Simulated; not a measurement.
# Sb2Be2Na2, a composed functional: a self-consistent calculation at fixed positions

Program: an electronic-structure code (development build), plane waves with its own PAW datasets. The cell is strained, with displaced atoms. It was generated, and needn't be a real material.

## Input

Lengths are in Å, energies in eV and positions fractional. Keys for the starting density, mixing and convergence are left out.

```yaml
crystal:
  lattice:
    - [4.203917, 0.122659, 0.128725]
    - [-1.995733, 3.579135, -0.126713]
    - [0.289507, -0.161921, 9.685865]
  atoms:
    - { symbol: Sb, position: [0.362391, 0.666717, 0.24789] }
    - { symbol: Sb, position: [0.674206, 0.336476, 0.752394] }
    - { symbol: Be, position: [0.341267, 0.647659, 0.746185] }
    - { symbol: Be, position: [0.643029, 0.343736, 0.235122] }
    - { symbol: Na, position: [0.001456, 0.998816, 0.992386] }
    - { symbol: Na, position: [0.973922, 0.956066, 0.48479] }
kpoints:
  mp_grid: { grid: [5, 5, 2], shift: [0.5, 0.5, 0.0] }
magnetization:
  spin_polarized: false
scf:
  occupations: { method: fermi_dirac }
  lower_state_search: "off"
hamiltonian:
  pseudopotentials: { kind: paw }
  xc: { exchange: { b88: 0.83, pbe: 0.17 }, correlation: pbe }
basis:
  ecutwfc: 420
```

## Result

- Free energy: -16166.3423 eV per cell, -2694.3904 eV per atom (its zero depends on the PAW datasets)
- Energy extrapolated to zero smearing: -16166.3411 eV per cell
- Valence electrons: 52
- k-points at the start of the run: 26
- Spin: not polarised

Electrons near each atom are the smooth valence density's integral over a sphere (radii in Å: Sb 1.40, Be 1.31, Na 1.40). The spheres may overlap, only waves up to 11 Å⁻¹ are summed, and the values aren't ionic charges.

| Atom | Electrons |
|---|---|
| Sb 1 | 13.34 |
| Sb 2 | 13.29 |
| Be 3 | 1.79 |
| Be 4 | 1.89 |
| Na 5 | 8.19 |
| Na 6 | 8.19 |

Long-wave Fourier components of the smooth valence density, as the integral over the cell of the density times exp(-iG·r), in electrons:

| h k l | d, Å | Re | Im |
|---|---|---|---|
| 0 0 1 | 9.668 | 0.56 | -0.40 |
| 0 0 2 | 4.834 | -11.3 | 1.97 |
| 1 0 0 | 3.730 | 1.58 | 2.42 |
| 0 1 0 | 3.634 | 2.50 | 2.08 |
| 1 -1 0 | 3.541 | 4.91 | 0.00 |
| 1 0 1 | 3.523 | -15.4 | 0.55 |
| 0 1 -1 | 3.443 | -16.0 | -1.43 |
| 1 0 -1 | 3.438 | 15.0 | -2.73 |
| 1 -1 1 | 3.403 | 16.2 | -1.65 |
| 0 1 1 | 3.361 | 16.0 | -2.41 |
| 1 -1 -1 | 3.252 | -15.8 | 2.74 |
| 0 0 3 | 3.223 | -0.72 | -0.96 |
| 1 0 2 | 3.006 | 23.0 | 1.89 |
| 1 -1 2 | 2.957 | 21.4 | 0.21 |

This state isn't known to be the ground state.
